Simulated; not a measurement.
# Cu2C2S, PBE0: a self-consistent calculation at fixed positions

Program: an electronic-structure code (development build), plane waves with its own PAW datasets. The cell is a known structure type with other elements put in, at an estimated volume. It was generated, and needn't be a real material.

## Input

Lengths are in Å, energies in eV and positions fractional. Keys for the starting density, mixing and convergence are left out.

```yaml
crystal:
  lattice:
    - [0.66873501, -3.12335655, 0.0]
    - [0.66873501, -1.49008614, -2.74499909]
    - [6.95952923, 3.12335655, 0.0]
  atoms:
    - { symbol: Cu, position: [0.784, 0.608, 0.176], spin: 1.0 }
    - { symbol: Cu, position: [0.216, 0.392, 0.824], spin: 1.0 }
    - { symbol: C, position: [0.576, 0.212, 0.364] }
    - { symbol: C, position: [0.424, 0.788, 0.636] }
    - { symbol: S, position: [0.0, 0.0, 0.0] }
kpoints:
  mp_grid: { grid: [7, 7, 3], shift: [0, 0, 0] }
magnetization:
  spin_polarized: true
scf:
  occupations: { method: fermi_dirac }
hamiltonian:
  pseudopotentials: { kind: paw }
  xc: pbe0
basis:
  ecutwfc: 420
```

## Result

- Free energy: -14641.1227 eV per cell, -2928.2245 eV per atom (its zero depends on the PAW datasets)
- Energy extrapolated to zero smearing: -14641.1066 eV per cell
- Valence electrons: 52
- k-points at the start of the run: 44
- Spin: collinear, with every site's spin moment under 0.01 μB

Electrons near each atom are the smooth valence density's integral over a sphere (radii in Å: Cu 1.40, C 1.06, S 1.32). The spheres may overlap, only waves up to 11 Å⁻¹ are summed, and the values aren't ionic charges.

| Atom | Electrons |
|---|---|
| Cu 1 | 18.98 |
| Cu 2 | 18.98 |
| C 3 | 3.05 |
| C 4 | 3.05 |
| S 5 | 5.68 |

Long-wave Fourier components of the smooth valence density, as its integral over the cell times exp(-iG·r), in electrons:

| h k l | d, Å | Re | Im |
|---|---|---|---|
| 0 0 1 | 7.402 | 16.6 | 0.00 |
| 0 0 2 | 3.701 | -16.1 | 0.00 |
| 0 1 0 | 2.745 | -18.6 | 0.00 |
| 1 0 -1 | 2.745 | -18.6 | 0.00 |
| 1 1 0 | 2.745 | -18.6 | 0.00 |
| 0 1 1 | 2.684 | 4.72 | 0.00 |
| 1 0 0 | 2.684 | 4.72 | 0.00 |
| 1 1 -1 | 2.684 | 4.72 | 0.00 |
| 0 1 -1 | 2.476 | -20.4 | 0.00 |
| 1 0 -2 | 2.476 | -20.4 | 0.00 |
| 1 1 1 | 2.476 | -20.4 | 0.00 |
| 0 0 3 | 2.467 | -21.5 | 0.00 |
| 0 1 2 | 2.348 | 28.9 | 0.00 |
| 1 1 -2 | 2.348 | 28.9 | 0.00 |

This state isn't known to be the ground state.
